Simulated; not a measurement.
# Cl4Zn2, PBEsol: a self-consistent calculation at fixed positions

Program: an electronic-structure code (development build), plane waves with its own PAW datasets. The cell matches entry 1538449 of the Crystallography Open Database, at 0.990 times its volume per atom.

## Input

Lengths are in Å, energies in eV and positions fractional. Keys for the starting density, mixing and convergence are left out.

```yaml
crystal:
  lattice:
    - [-2.68975435, 2.68975435, 5.14730686]
    - [2.68975435, -2.68975435, 5.14730686]
    - [2.68975435, 2.68975435, -5.14730686]
  atoms:
    - { symbol: Cl, position: [0.375, 0.375, 0.5] }
    - { symbol: Cl, position: [0.625, 0.125, 0.0] }
    - { symbol: Cl, position: [0.875, 0.875, 0.5] }
    - { symbol: Cl, position: [0.125, 0.625, 0.0] }
    - { symbol: Zn, position: [0.0, 0.0, 0.0] }
    - { symbol: Zn, position: [0.75, 0.25, 0.5] }
kpoints:
  mp_grid: { grid: [4, 4, 5], shift: [0.5, 0.5, 0.0] }
magnetization:
  spin_polarized: false
scf:
  occupations: { method: fermi_dirac }
  lower_state_search: "off"
hamiltonian:
  pseudopotentials: { kind: paw }
  xc: pbesol
basis:
  ecutwfc: 420
```

## Result

- Free energy: -10811.7248 eV per cell, -1801.9541 eV per atom (its zero depends on the PAW datasets)
- Energy extrapolated to zero smearing: -10811.7248 eV per cell
- Valence electrons: 52
- k-points at the start of the run: 26
- Spin: not polarised

Electrons near each atom are the smooth valence density's integral over a sphere (radii in Å: Cl 1.28, Zn 1.40). The spheres may overlap, only waves up to 11 Å⁻¹ are summed, and the values aren't ionic charges.

| Atom | Electrons |
|---|---|
| Cl 1 | 6.22 |
| Cl 2 | 6.22 |
| Cl 3 | 6.22 |
| Cl 4 | 6.22 |
| Zn 5 | 11.41 |
| Zn 6 | 11.41 |

Long-wave Fourier components of the smooth valence density, as its integral over the cell times exp(-iG·r), in electrons:

| h k l | d, Å | Re | Im |
|---|---|---|---|
| 0 1 0 | 4.768 | 10.0 | -10.0 |
| 0 1 -1 | 4.768 | 10.0 | 10.0 |
| 1 0 0 | 4.768 | 10.0 | 10.0 |
| 1 0 -1 | 4.768 | 10.0 | -10.0 |
| 0 2 -1 | 3.059 | 16.9 | -14.4 |
| 1 1 0 | 3.059 | 16.9 | 14.4 |
| 1 1 -2 | 3.059 | 16.9 | 14.4 |
| 2 0 -1 | 3.059 | 16.9 | -14.4 |
| 1 2 -2 | 2.893 | 8.11 | -8.11 |
| 1 2 -1 | 2.893 | 8.11 | 8.11 |
| 2 1 -2 | 2.893 | 8.11 | 8.11 |
| 2 1 -1 | 2.893 | 8.11 | -8.11 |
| 1 -1 1 | 2.690 | 4.12 | 0.00 |
| 1 -1 -1 | 2.690 | 4.12 | 0.00 |

This state isn't known to be the ground state.
